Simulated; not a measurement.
# IAs4O6Tl, r2SCAN: a self-consistent calculation at fixed positions

Program: an electronic-structure code (development build), plane waves with its own PAW datasets. The cell is a known structure type with other elements put in, at an estimated volume. It was generated, and needn't be a real material.

## Input

Lengths are in Å, energies in eV and positions fractional. Keys for the starting density, mixing and convergence are left out.

```yaml
crystal:
  lattice:
    - [2.630942, 4.556921, 0.0]
    - [-2.630942, 4.556921, 0.0]
    - [0.0, 0.0, 9.142898]
  atoms:
    - { symbol: I, position: [0.0, 0.0, 0.0] }
    - { symbol: As, position: [0.3333, 0.3334, 0.215] }
    - { symbol: As, position: [0.6666, 0.6667, 0.215] }
    - { symbol: As, position: [0.3333, 0.3334, 0.785] }
    - { symbol: As, position: [0.6667, 0.6667, 0.785] }
    - { symbol: O, position: [0.5, 0.5, 0.323] }
    - { symbol: O, position: [0.5, 0.0, 0.323] }
    - { symbol: O, position: [0.0, 0.5, 0.323] }
    - { symbol: O, position: [0.0, 0.5, 0.677] }
    - { symbol: O, position: [0.5, 0.0, 0.677] }
    - { symbol: O, position: [0.5, 0.5, 0.677] }
    - { symbol: Tl, position: [0.0, 0.0, 0.5] }
kpoints:
  mp_grid: { grid: [4, 4, 2], shift: [0.0, 0.0, 0.5] }
magnetization:
  spin_polarized: false
scf:
  occupations: { method: gaussian, width: 0.0386 }
  lower_state_search: "off"
hamiltonian:
  pseudopotentials: { kind: paw }
  xc: r2scan
basis:
  ecutwfc: 500
```

## Result

- Free energy: -41854.9010 eV per cell, -3487.9084 eV per atom (its zero depends on the PAW datasets)
- Energy extrapolated to zero smearing: -41854.9010 eV per cell
- Valence electrons: 126
- k-points at the start of the run: 10
- Spin: not polarised

Electrons near each atom are the smooth valence density's integral over a sphere (radii in Å: I 1.40, As 1.40, O 0.95, Tl 1.40). The spheres may overlap, only waves up to 11 Å⁻¹ are summed, and the values aren't ionic charges.

| Atom | Electrons |
|---|---|
| I 1 | 15.13 |
| As 2 | 15.00 |
| As 3 | 15.00 |
| As 4 | 15.00 |
| As 5 | 15.00 |
| O 6 | 5.79 |
| O 7 | 5.79 |
| O 8 | 5.79 |
| O 9 | 5.79 |
| O 10 | 5.79 |
| O 11 | 5.79 |
| Tl 12 | 11.10 |

Long-wave Fourier components of the smooth valence density, as its integral over the cell times exp(-iG·r), in electrons:

| h k l | d, Å | Re | Im |
|---|---|---|---|
| 0 0 1 | 9.143 | 0.85 | 0.00 |
| 0 0 2 | 4.571 | -39.8 | 0.00 |
| 0 1 0 | 4.557 | -12.0 | 0.01 |
| 1 0 0 | 4.557 | -12.0 | 0.00 |
| 1 1 0 | 4.557 | -12.0 | 0.00 |
| 0 1 1 | 4.078 | 3.01 | 0.00 |
| 0 1 -1 | 4.078 | 3.01 | 0.00 |
| 1 0 1 | 4.078 | 3.01 | 0.01 |
| 1 0 -1 | 4.078 | 3.02 | -0.01 |
| 1 1 1 | 4.078 | 3.01 | -0.01 |
| 1 1 -1 | 4.078 | 3.02 | 0.01 |
| 0 1 2 | 3.227 | 42.4 | -0.01 |
| 0 1 -2 | 3.227 | 42.4 | -0.01 |
| 1 0 2 | 3.227 | 42.4 | 0.01 |

This state isn't known to be the ground state.
